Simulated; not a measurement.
# Ru2Zn6, a composed functional: a self-consistent calculation at fixed positions

Program: an electronic-structure code (development build), plane waves with its own PAW datasets. The cell is strained, with displaced atoms. It was generated, and needn't be a real material.

## Input

Lengths are in Å, energies in eV and positions fractional. Keys for the starting density, mixing and convergence are left out.

```yaml
crystal:
  lattice:
    - [0.002378, 3.783015, -0.000495]
    - [3.781888, 0.002378, 0.001606]
    - [1.888819, 1.893719, -7.80397]
  atoms:
    - { symbol: Ru, position: [0.196559, 0.109747, 0.750731] }
    - { symbol: Ru, position: [0.868685, 0.899516, 0.231473] }
    - { symbol: Zn, position: [0.497369, 0.002609, 0.013305] }
    - { symbol: Zn, position: [0.996788, 0.48612, 0.998093] }
    - { symbol: Zn, position: [0.723873, 0.242417, 0.515447] }
    - { symbol: Zn, position: [0.285837, 0.750578, 0.479732] }
    - { symbol: Zn, position: [0.613674, 0.603077, 0.748125] }
    - { symbol: Zn, position: [0.347522, 0.385305, 0.250874] }
kpoints:
  mp_grid: { grid: [5, 5, 3], shift: [0.0, 0.0, 0.5] }
magnetization:
  spin_polarized: false
scf:
  occupations: { method: methfessel_paxton, width: 0.0118 }
  lower_state_search: "off"
hamiltonian:
  pseudopotentials: { kind: paw }
  xc: { exchange: r2scan, correlation: pbe }
basis:
  ecutwfc: 500
```

## Result

- Free energy: -31731.2269 eV per cell, -3966.4034 eV per atom (its zero depends on the PAW datasets)
- Energy extrapolated to zero smearing: -31731.2269 eV per cell
- Valence electrons: 104
- k-points at the start of the run: 38
- Spin: not polarised

Electrons near each atom are the smooth valence density's integral over a sphere (radii in Å: Ru 1.40, Zn 1.40). The spheres may overlap, only waves up to 11 Å⁻¹ are summed, and the values aren't ionic charges.

| Atom | Electrons |
|---|---|
| Ru 1 | 15.18 |
| Ru 2 | 15.26 |
| Zn 3 | 11.67 |
| Zn 4 | 11.58 |
| Zn 5 | 11.58 |
| Zn 6 | 11.50 |
| Zn 7 | 11.60 |
| Zn 8 | 11.57 |

Long-wave Fourier components of the smooth valence density, as the integral over the cell of the density times exp(-iG·r), in electrons:

| h k l | d, Å | Re | Im |
|---|---|---|---|
| 0 0 1 | 7.804 | 1.67 | -1.05 |
| 0 0 2 | 3.902 | -4.80 | -3.56 |
| 1 0 1 | 3.677 | 7.99 | -3.87 |
| 1 0 0 | 3.676 | -4.58 | -3.78 |
| 0 1 0 | 3.676 | 4.09 | -2.02 |
| 0 1 1 | 3.675 | 5.02 | -1.86 |
| 0 1 -1 | 3.060 | -2.55 | 1.25 |
| 1 0 2 | 3.060 | 4.21 | 3.92 |
| 1 0 -1 | 3.059 | 2.14 | 4.77 |
| 0 1 2 | 3.058 | -4.04 | -3.28 |
| 1 1 1 | 2.676 | 0.81 | -0.89 |
| 1 -1 0 | 2.673 | 0.01 | -0.41 |
| 0 0 3 | 2.602 | -1.96 | -2.83 |
| 1 1 0 | 2.532 | -1.51 | -0.35 |

This state isn't known to be the ground state.
